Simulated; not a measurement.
# Br2Ga2Ba2, r2SCAN: a self-consistent calculation at fixed positions

Program: an electronic-structure code (development build), plane waves with its own PAW datasets. The cell is a known structure type with other elements put in, at an estimated volume. It was generated, and needn't be a real material.

## Input

Lengths are in Å, energies in eV and positions fractional. Keys for the starting density, mixing and convergence are left out.

```yaml
crystal:
  lattice:
    - [4.651338, 0.0, 0.0]
    - [0.0, 4.651338, 0.0]
    - [0.0, 0.0, 7.634607]
  atoms:
    - { symbol: Br, position: [0.25, 0.25, 0.6491] }
    - { symbol: Br, position: [0.75, 0.75, 0.3509] }
    - { symbol: Ga, position: [0.75, 0.25, 0.0] }
    - { symbol: Ga, position: [0.25, 0.75, 0.0] }
    - { symbol: Ba, position: [0.25, 0.25, 0.20445] }
    - { symbol: Ba, position: [0.75, 0.75, 0.79555] }
kpoints:
  mp_grid: { grid: [4, 4, 3], shift: [0.0, 0.0, 0.5] }
magnetization:
  spin_polarized: false
scf:
  occupations: { method: fermi_dirac }
  lower_state_search: "off"
hamiltonian:
  pseudopotentials: { kind: paw }
  xc: r2scan
basis:
  ecutwfc: 500
```

## Result

- Free energy: -25097.7593 eV per cell, -4182.9599 eV per atom (its zero depends on the PAW datasets)
- Energy extrapolated to zero smearing: -25097.6994 eV per cell
- Valence electrons: 60
- k-points at the start of the run: 12
- Spin: not polarised

Electrons near each atom are the smooth valence density's integral over a sphere (radii in Å: Br 1.40, Ga 1.40, Ba 1.40). The spheres may overlap, only waves up to 11 Å⁻¹ are summed, and the values aren't ionic charges.

| Atom | Electrons |
|---|---|
| Br 1 | 6.09 |
| Br 2 | 6.09 |
| Ga 3 | 12.12 |
| Ga 4 | 12.12 |
| Ba 5 | 7.55 |
| Ba 6 | 7.55 |

Long-wave Fourier components of the smooth valence density, as its integral over the cell times exp(-iG·r), in electrons:

| h k l | d, Å | Re | Im |
|---|---|---|---|
| 0 0 1 | 7.635 | 21.7 | 0.00 |
| 0 1 1 | 3.972 | -2.98 | 0.00 |
| 0 1 -1 | 3.972 | 2.98 | 0.00 |
| 1 0 1 | 3.972 | -2.98 | 0.00 |
| 1 0 -1 | 3.972 | 2.98 | 0.00 |
| 0 0 2 | 3.817 | 10.0 | 0.00 |
| 1 1 0 | 3.289 | 4.19 | 0.00 |
| 1 -1 0 | 3.289 | -4.19 | 0.00 |
| 1 1 1 | 3.021 | 19.7 | 0.00 |
| 1 1 -1 | 3.021 | 19.7 | 0.00 |
| 1 -1 1 | 3.021 | -19.7 | 0.00 |
| 1 -1 -1 | 3.021 | -19.7 | 0.00 |
| 0 1 2 | 2.951 | -8.89 | 0.00 |
| 0 1 -2 | 2.951 | 8.89 | 0.00 |

This state isn't known to be the ground state.
